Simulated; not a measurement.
# Ti4Ge8, r2SCAN: a self-consistent calculation at fixed positions

Program: an electronic-structure code (development build), plane waves with its own PAW datasets. The cell is strained, with displaced atoms. It was generated, and needn't be a real material.

## Input

Lengths are in Å, energies in eV and positions fractional. Keys for the starting density, mixing and convergence are left out.

```yaml
crystal:
  lattice:
    - [-4.40503, 5.026512, 4.297113]
    - [-0.005163, -2.53822, 4.32101]
    - [4.439232, 2.5447, -0.001533]
  atoms:
    - { symbol: Ti, position: [0.000366, 0.96517, 0.01038], spin: 1.0 }
    - { symbol: Ti, position: [0.485195, 0.510941, 0.493617], spin: 1.0 }
    - { symbol: Ti, position: [0.134691, 0.452993, 0.667532], spin: 1.0 }
    - { symbol: Ti, position: [0.61447, 0.859458, 0.157896], spin: 1.0 }
    - { symbol: Ge, position: [0.331962, 0.603058, 0.982084] }
    - { symbol: Ge, position: [0.859398, 0.172808, 0.486929] }
    - { symbol: Ge, position: [0.131691, 0.867144, 0.393714] }
    - { symbol: Ge, position: [0.655065, 0.372098, 0.020039] }
    - { symbol: Ge, position: [0.236491, 0.216368, 0.087364] }
    - { symbol: Ge, position: [0.794519, 0.646975, 0.600863] }
    - { symbol: Ge, position: [0.475013, 0.066204, 0.656687] }
    - { symbol: Ge, position: [0.965734, 0.487036, 0.065841] }
kpoints:
  mp_grid: { grid: [3, 4, 4], shift: [0.0, 0.5, 0.5] }
magnetization:
  spin_polarized: true
scf:
  occupations: { method: gaussian, width: 0.0416 }
hamiltonian:
  pseudopotentials: { kind: paw }
  xc: r2scan
basis:
  ecutwfc: 500
```

## Result

- Free energy: -44439.6234 eV per cell, -3703.3020 eV per atom (its zero depends on the PAW datasets)
- Energy extrapolated to zero smearing: -44439.6213 eV per cell
- Valence electrons: 160
- k-points at the start of the run: 24
- Spin: collinear, with every site's spin moment under 0.01 μB

Electrons near each atom are the smooth valence density's integral over a sphere (radii in Å: Ti 1.40, Ge 1.40). The spheres may overlap, only waves up to 11 Å⁻¹ are summed, and the values aren't ionic charges.

| Atom | Electrons |
|---|---|
| Ti 1 | 11.43 |
| Ti 2 | 10.90 |
| Ti 3 | 11.35 |
| Ti 4 | 10.87 |
| Ge 5 | 13.52 |
| Ge 6 | 13.19 |
| Ge 7 | 13.31 |
| Ge 8 | 13.26 |
| Ge 9 | 13.32 |
| Ge 10 | 13.20 |
| Ge 11 | 13.05 |
| Ge 12 | 13.40 |

Long-wave Fourier components of the smooth valence density, as its integral over the cell times exp(-iG·r), in electrons:

| h k l | d, Å | Re | Im |
|---|---|---|---|
| 1 0 0 | 7.788 | 7.01 | -1.90 |
| 0 0 1 | 4.905 | 7.85 | -3.19 |
| 0 1 0 | 4.819 | -13.1 | -3.45 |
| 1 0 -1 | 4.429 | 2.20 | -3.71 |
| 1 1 0 | 4.315 | 2.13 | -1.92 |
| 0 1 -1 | 3.929 | -14.2 | 3.25 |
| 1 0 1 | 3.918 | -0.27 | -17.1 |
| 1 -1 0 | 3.911 | 2.15 | -2.22 |
| 2 0 0 | 3.894 | 4.85 | -4.80 |
| 1 1 -1 | 3.825 | 4.73 | 12.4 |
| 2 0 -1 | 3.273 | 8.69 | -10.7 |
| 1 -1 1 | 3.258 | 2.69 | -3.87 |
| 2 1 0 | 3.205 | 13.0 | -4.16 |
| 0 1 1 | 3.094 | -8.63 | -14.0 |

This state isn't known to be the ground state.
